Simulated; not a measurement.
# AsPd3, PBE: a self-consistent calculation at fixed positions

Program: an electronic-structure code (development build), plane waves with its own PAW datasets. The cell is a known structure type with other elements put in, then strained and with its atoms displaced. It was generated, and needn't be a real material.

## Input

Lengths are in Å, energies in eV and positions fractional. Keys for the starting density, mixing and convergence are left out.

```yaml
crystal:
  lattice:
    - [4.059174, 0.01188, -0.017516]
    - [0.01188, 3.986319, -0.085526]
    - [-0.017516, -0.085526, 3.926222]
  atoms:
    - { symbol: As, position: [0.007123, 0.00363, 0.040321] }
    - { symbol: Pd, position: [0.084868, 0.513931, 0.429995] }
    - { symbol: Pd, position: [0.54549, 0.914624, 0.488738] }
    - { symbol: Pd, position: [0.511041, 0.412082, 0.018392] }
kpoints:
  mp_grid: { grid: [5, 5, 5], shift: [0.0, 0.0, 0.5] }
magnetization:
  spin_polarized: false
scf:
  occupations: { method: fermi_dirac }
  lower_state_search: "off"
hamiltonian:
  pseudopotentials: { kind: paw }
  xc: pbe
basis:
  ecutwfc: 420
```

## Result

- Free energy: -25774.5578 eV per cell, -6443.6395 eV per atom (its zero depends on the PAW datasets)
- Energy extrapolated to zero smearing: -25774.5095 eV per cell
- Valence electrons: 69
- k-points at the start of the run: 63
- Spin: not polarised

Electrons near each atom are the smooth valence density's integral over a sphere (radii in Å: As 1.40, Pd 1.40). The spheres may overlap, only waves up to 11 Å⁻¹ are summed, and the values aren't ionic charges.

| Atom | Electrons |
|---|---|
| As 1 | 14.06 |
| Pd 2 | 17.55 |
| Pd 3 | 17.40 |
| Pd 4 | 17.46 |

Long-wave Fourier components of the smooth valence density, as the integral over the cell of the density times exp(-iG·r), in electrons:

| h k l | d, Å | Re | Im |
|---|---|---|---|
| 1 0 0 | 4.059 | -3.70 | -2.71 |
| 0 1 0 | 3.983 | -2.12 | 0.75 |
| 0 0 1 | 3.923 | -1.38 | -11.4 |
| 0 1 -1 | 2.858 | 0.29 | -15.4 |
| 1 1 0 | 2.851 | -0.40 | 8.29 |
| 1 -1 0 | 2.835 | 1.05 | 6.24 |
| 1 0 -1 | 2.833 | 2.48 | 6.76 |
| 1 0 1 | 2.809 | -1.91 | -2.12 |
| 0 1 1 | 2.737 | 0.53 | -9.53 |
| 1 1 -1 | 2.348 | 29.2 | 0.33 |
| 1 -1 1 | 2.325 | 30.3 | -14.5 |
| 1 -1 -1 | 2.271 | 26.6 | -16.2 |
| 1 1 1 | 2.267 | 32.8 | 1.86 |
| 2 0 0 | 2.030 | 24.7 | -12.4 |

This state isn't known to be the ground state.
